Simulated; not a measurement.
# I4Te4, a composed functional: a self-consistent calculation at fixed positions

Program: an electronic-structure code (development build), plane waves with its own PAW datasets. The cell is strained, with displaced atoms. It was generated, and needn't be a real material.

## Input

Lengths are in Å, energies in eV and positions fractional. Keys for the starting density, mixing and convergence are left out.

```yaml
crystal:
  lattice:
    - [0.116358, 4.060851, 0.039544]
    - [7.366068, -1.81642, -0.065065]
    - [-0.165487, 1.933077, -9.295335]
  atoms:
    - { symbol: I, position: [0.726139, 0.168018, 0.825662] }
    - { symbol: I, position: [0.339665, 0.874892, 0.178206] }
    - { symbol: Te, position: [0.942707, 0.68927, 0.831253] }
    - { symbol: Te, position: [0.125705, 0.351137, 0.151376] }
    - { symbol: I, position: [0.166056, 0.766752, 0.538879] }
    - { symbol: I, position: [0.94144, 0.246749, 0.429948] }
    - { symbol: Te, position: [0.308596, 0.409401, 0.80292] }
    - { symbol: Te, position: [0.754587, 0.589205, 0.184177] }
kpoints:
  mp_grid: { grid: [3, 2, 1], shift: [0, 0, 0] }
magnetization:
  spin_polarized: false
scf:
  occupations: { method: methfessel_paxton, width: 0.2567 }
hamiltonian:
  pseudopotentials: { kind: paw }
  xc: { preset: r2scan0, exx: 0.132 }
basis:
  ecutwfc: 500
```

## Result

The hybrid ran on the mesh above. Its free energy and density were then corrected to a 5×3×2 mesh, by adding the change that an r2SCAN run showed between the two meshes.

- Free energy: -58090.3147 eV per cell, -7261.2893 eV per atom (its zero depends on the PAW datasets)
- Valence electrons: 132
- k-points at the start of the run: 4
- Spin: not polarised

Electrons near each atom are the smooth valence density's integral over a sphere (radii in Å: I 1.40, Te 1.40). The spheres may overlap, only waves up to 11 Å⁻¹ are summed, and the values aren't ionic charges.

| Atom | Electrons |
|---|---|
| I 1 | 15.20 |
| I 2 | 15.13 |
| Te 3 | 14.03 |
| Te 4 | 14.17 |
| I 5 | 15.05 |
| I 6 | 15.09 |
| Te 7 | 14.11 |
| Te 8 | 14.15 |

Long-wave Fourier components of the smooth valence density, as its integral over the cell times exp(-iG·r), in electrons:

| h k l | d, Å | Re | Im |
|---|---|---|---|
| 0 0 1 | 9.315 | 11.0 | -1.82 |
| 0 1 0 | 7.414 | -17.7 | -0.84 |
| 0 1 -1 | 5.850 | -13.8 | -0.98 |
| 0 1 1 | 5.753 | -4.98 | -2.65 |
| 0 0 2 | 4.657 | -23.9 | 1.82 |
| 0 1 -2 | 3.974 | -10.7 | 0.37 |
| 0 1 2 | 3.914 | 32.0 | 3.52 |
| 1 0 0 | 3.902 | 23.9 | -7.67 |
| 1 0 1 | 3.864 | -16.5 | 5.08 |
| 1 -1 0 | 3.787 | -20.5 | 2.70 |
| 1 -1 1 | 3.765 | 12.7 | -1.56 |
| 0 2 0 | 3.707 | -31.1 | 6.66 |
| 0 2 -1 | 3.465 | 1.15 | 7.33 |
| 0 2 1 | 3.424 | 30.5 | -6.85 |

This state isn't known to be the ground state.
